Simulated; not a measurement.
# Li4O8H2, PBE: a self-consistent calculation at fixed positions

Program: an electronic-structure code (development build), plane waves with its own PAW datasets. The cell is a known structure type with other elements put in, at an estimated volume. It was generated, and needn't be a real material.

## Input

Lengths are in Å, energies in eV and positions fractional. Keys for the starting density, mixing and convergence are left out.

```yaml
crystal:
  lattice:
    - [4.625344, 2.819511, 0.0]
    - [4.625344, -2.819511, 0.0]
    - [0.046523, 0.0, -4.734787]
  atoms:
    - { symbol: Li, position: [0.188, 0.464, 0.805] }
    - { symbol: Li, position: [0.536, 0.812, 0.695] }
    - { symbol: Li, position: [0.812, 0.536, 0.195] }
    - { symbol: Li, position: [0.464, 0.188, 0.305] }
    - { symbol: O, position: [0.484, 0.236, 0.621] }
    - { symbol: O, position: [0.764, 0.516, 0.879] }
    - { symbol: O, position: [0.516, 0.764, 0.379] }
    - { symbol: O, position: [0.236, 0.484, 0.121] }
    - { symbol: O, position: [0.031, 0.191, 0.437] }
    - { symbol: O, position: [0.809, 0.969, 0.063] }
    - { symbol: O, position: [0.969, 0.809, 0.563] }
    - { symbol: O, position: [0.191, 0.031, 0.937] }
    - { symbol: H, position: [0.8298, 0.1702, 0.75] }
    - { symbol: H, position: [0.1702, 0.8298, 0.25] }
kpoints:
  mp_grid: { grid: [4, 4, 4], shift: [0.0, 0.0, 0.5] }
magnetization:
  spin_polarized: false
scf:
  occupations: { method: fermi_dirac, width: 0.0124 }
  lower_state_search: "off"
hamiltonian:
  pseudopotentials: { kind: paw }
  xc: pbe
basis:
  ecutwfc: 420
```

## Result

- Free energy: -5363.1293 eV per cell, -383.0807 eV per atom (its zero depends on the PAW datasets)
- Energy extrapolated to zero smearing: -5363.1248 eV per cell
- Valence electrons: 62
- k-points at the start of the run: 20
- Spin: not polarised

Electrons near each atom are the smooth valence density's integral over a sphere (radii in Å: Li 1.40, O 0.95, H 0.66). The spheres may overlap, only waves up to 11 Å⁻¹ are summed, and the values aren't ionic charges.

| Atom | Electrons |
|---|---|
| Li 1 | 5.18 |
| Li 2 | 5.18 |
| Li 3 | 5.18 |
| Li 4 | 5.18 |
| O 5 | 5.42 |
| O 6 | 5.42 |
| O 7 | 5.42 |
| O 8 | 5.42 |
| O 9 | 5.19 |
| O 10 | 5.19 |
| O 11 | 5.19 |
| O 12 | 5.19 |
| H 13 | 0.34 |
| H 14 | 0.34 |

Long-wave Fourier components of the smooth valence density, as its integral over the cell times exp(-iG·r), in electrons:

| h k l | d, Å | Re | Im |
|---|---|---|---|
| 0 1 0 | 4.815 | 2.26 | 0.00 |
| 1 0 0 | 4.815 | 2.26 | 0.00 |
| 1 1 0 | 4.625 | -4.31 | 0.00 |
| 0 1 1 | 3.385 | -2.63 | 0.00 |
| 1 0 1 | 3.385 | 2.63 | 0.00 |
| 0 1 -1 | 3.367 | -5.47 | 0.00 |
| 1 0 -1 | 3.367 | 5.47 | 0.00 |
| 1 -1 0 | 2.820 | 7.40 | 0.00 |
| 1 2 0 | 2.705 | 8.24 | 0.00 |
| 2 1 0 | 2.705 | 8.24 | 0.00 |
| 1 -1 1 | 2.422 | 8.09 | 0.00 |
| 1 -1 -1 | 2.422 | -8.09 | 0.00 |
| 0 2 0 | 2.407 | 1.48 | 0.00 |
| 2 0 0 | 2.407 | 1.48 | 0.00 |

This state isn't known to be the ground state.
